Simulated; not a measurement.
# Cs2Ni2Cl6, r2SCAN: a self-consistent calculation at fixed positions

Program: an electronic-structure code (development build), plane waves with its own PAW datasets. The cell matches entry 2007344 of the Crystallography Open Database, at 1.011 times its volume per atom.

## Input

Lengths are in Å, energies in eV and positions fractional. Keys for the starting density, mixing and convergence are left out.

```yaml
crystal:
  lattice:
    - [7.19775928, 0.0, 0.0]
    - [-3.59887964, 6.23344422, 0.0]
    - [0.0, 0.0, 5.96618061]
  atoms:
    - { symbol: Cs, position: [0.3333, 0.6667, 0.75] }
    - { symbol: Cs, position: [0.6666, 0.3333, 0.25] }
    - { symbol: Ni, position: [0.0, 0.0, 0.0] }
    - { symbol: Ni, position: [0.0, 0.0, 0.5] }
    - { symbol: Cl, position: [0.15346, 0.30692, 0.25] }
    - { symbol: Cl, position: [0.84654, 0.15346, 0.75] }
    - { symbol: Cl, position: [0.69308, 0.84654, 0.25] }
    - { symbol: Cl, position: [0.84654, 0.69308, 0.75] }
    - { symbol: Cl, position: [0.15346, 0.84654, 0.25] }
    - { symbol: Cl, position: [0.30692, 0.15346, 0.75] }
kpoints:
  mp_grid: { grid: [3, 3, 3], shift: [0.0, 0.0, 0.5] }
magnetization:
  spin_polarized: false
scf:
  occupations: { method: gaussian, width: 0.0248 }
  lower_state_search: "off"
hamiltonian:
  pseudopotentials: { kind: paw }
  xc: r2scan
basis:
  ecutwfc: 500
```

## Result

- Free energy: -29576.8169 eV per cell, -2957.6817 eV per atom (its zero depends on the PAW datasets)
- Energy extrapolated to zero smearing: -29576.8158 eV per cell
- Valence electrons: 96
- k-points at the start of the run: 8
- Spin: not polarised

Electrons near each atom are the smooth valence density's integral over a sphere (radii in Å: Cs 1.40, Ni 1.38, Cl 1.28). The spheres may overlap, only waves up to 11 Å⁻¹ are summed, and the values aren't ionic charges.

| Atom | Electrons |
|---|---|
| Cs 1 | 6.69 |
| Cs 2 | 6.69 |
| Ni 3 | 17.35 |
| Ni 4 | 17.35 |
| Cl 5 | 6.24 |
| Cl 6 | 6.24 |
| Cl 7 | 6.24 |
| Cl 8 | 6.24 |
| Cl 9 | 6.24 |
| Cl 10 | 6.24 |

Long-wave Fourier components of the smooth valence density, as its integral over the cell times exp(-iG·r), in electrons:

| h k l | d, Å | Re | Im |
|---|---|---|---|
| 0 1 0 | 6.233 | 36.0 | 0.00 |
| 1 0 0 | 6.233 | 36.0 | 0.00 |
| 1 -1 0 | 6.233 | 36.0 | 0.00 |
| 0 1 1 | 4.310 | -1.64 | 0.00 |
| 0 1 -1 | 4.310 | 1.64 | 0.00 |
| 1 0 1 | 4.310 | 1.64 | 0.00 |
| 1 0 -1 | 4.310 | -1.64 | 0.00 |
| 1 -1 1 | 4.310 | -1.64 | 0.00 |
| 1 -1 -1 | 4.310 | 1.64 | 0.00 |
| 1 1 0 | 3.599 | 28.8 | 0.00 |
| 1 -2 0 | 3.599 | 28.8 | 0.00 |
| 2 -1 0 | 3.599 | 28.8 | 0.01 |
| 0 2 0 | 3.117 | 13.5 | 0.00 |
| 2 0 0 | 3.117 | 13.5 | 0.00 |

This state isn't known to be the ground state.
